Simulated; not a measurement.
# Zr2P4, r2SCAN: a self-consistent calculation at fixed positions

Program: an electronic-structure code (development build), plane waves with its own PAW datasets. The cell is a known structure type with other elements put in, then strained and with its atoms displaced. It was generated, and needn't be a real material.

## Input

Lengths are in Å, energies in eV and positions fractional. Keys for the starting density, mixing and convergence are left out.

```yaml
crystal:
  lattice:
    - [3.65257, -0.000647, -0.012493]
    - [-0.000647, 3.645572, 0.016221]
    - [-0.02552, 0.033133, 7.414371]
  atoms:
    - { symbol: Zr, position: [0.00155, 0.500261, 0.274005] }
    - { symbol: Zr, position: [0.483807, 0.008184, 0.720845] }
    - { symbol: P, position: [0.00429, 0.490245, 0.6361] }
    - { symbol: P, position: [0.493054, 0.009479, 0.360315] }
    - { symbol: P, position: [0.982814, 0.99409, 0.994036] }
    - { symbol: P, position: [0.506789, 0.48047, 0.997613] }
kpoints:
  mp_grid: { grid: [5, 5, 3], shift: [0.0, 0.0, 0.5] }
magnetization:
  spin_polarized: false
scf:
  occupations: { method: fermi_dirac }
  lower_state_search: "off"
hamiltonian:
  pseudopotentials: { kind: paw }
  xc: r2scan
basis:
  ecutwfc: 500
```

## Result

- Free energy: -11432.5352 eV per cell, -1905.4225 eV per atom (its zero depends on the PAW datasets)
- Energy extrapolated to zero smearing: -11432.5163 eV per cell
- Valence electrons: 44
- k-points at the start of the run: 38
- Spin: not polarised

Electrons near each atom are the smooth valence density's integral over a sphere (radii in Å: Zr 1.40, P 1.39). The spheres may overlap, only waves up to 11 Å⁻¹ are summed, and the values aren't ionic charges.

| Atom | Electrons |
|---|---|
| Zr 1 | 10.15 |
| Zr 2 | 10.18 |
| P 3 | 4.75 |
| P 4 | 4.74 |
| P 5 | 4.70 |
| P 6 | 4.70 |

Long-wave Fourier components of the smooth valence density, as its integral over the cell times exp(-iG·r), in electrons:

| h k l | d, Å | Re | Im |
|---|---|---|---|
| 0 0 1 | 7.414 | -0.59 | 0.10 |
| 0 0 2 | 3.707 | -9.62 | -0.20 |
| 1 0 0 | 3.652 | 0.02 | -0.64 |
| 0 1 0 | 3.646 | 0.01 | -0.89 |
| 1 0 -1 | 3.285 | -0.41 | 10.0 |
| 0 1 1 | 3.283 | 0.20 | 9.64 |
| 1 0 1 | 3.268 | 0.70 | -8.87 |
| 0 1 -1 | 3.260 | -0.51 | -9.45 |
| 0 1 2 | 2.611 | -0.03 | -0.41 |
| 1 0 -2 | 2.611 | 0.09 | 0.04 |
| 1 0 2 | 2.593 | -0.23 | 1.40 |
| 0 1 -2 | 2.588 | 0.14 | 0.78 |
| 1 -1 0 | 2.581 | -9.60 | -0.84 |
| 1 1 0 | 2.580 | -9.66 | 0.07 |

This state isn't known to be the ground state.
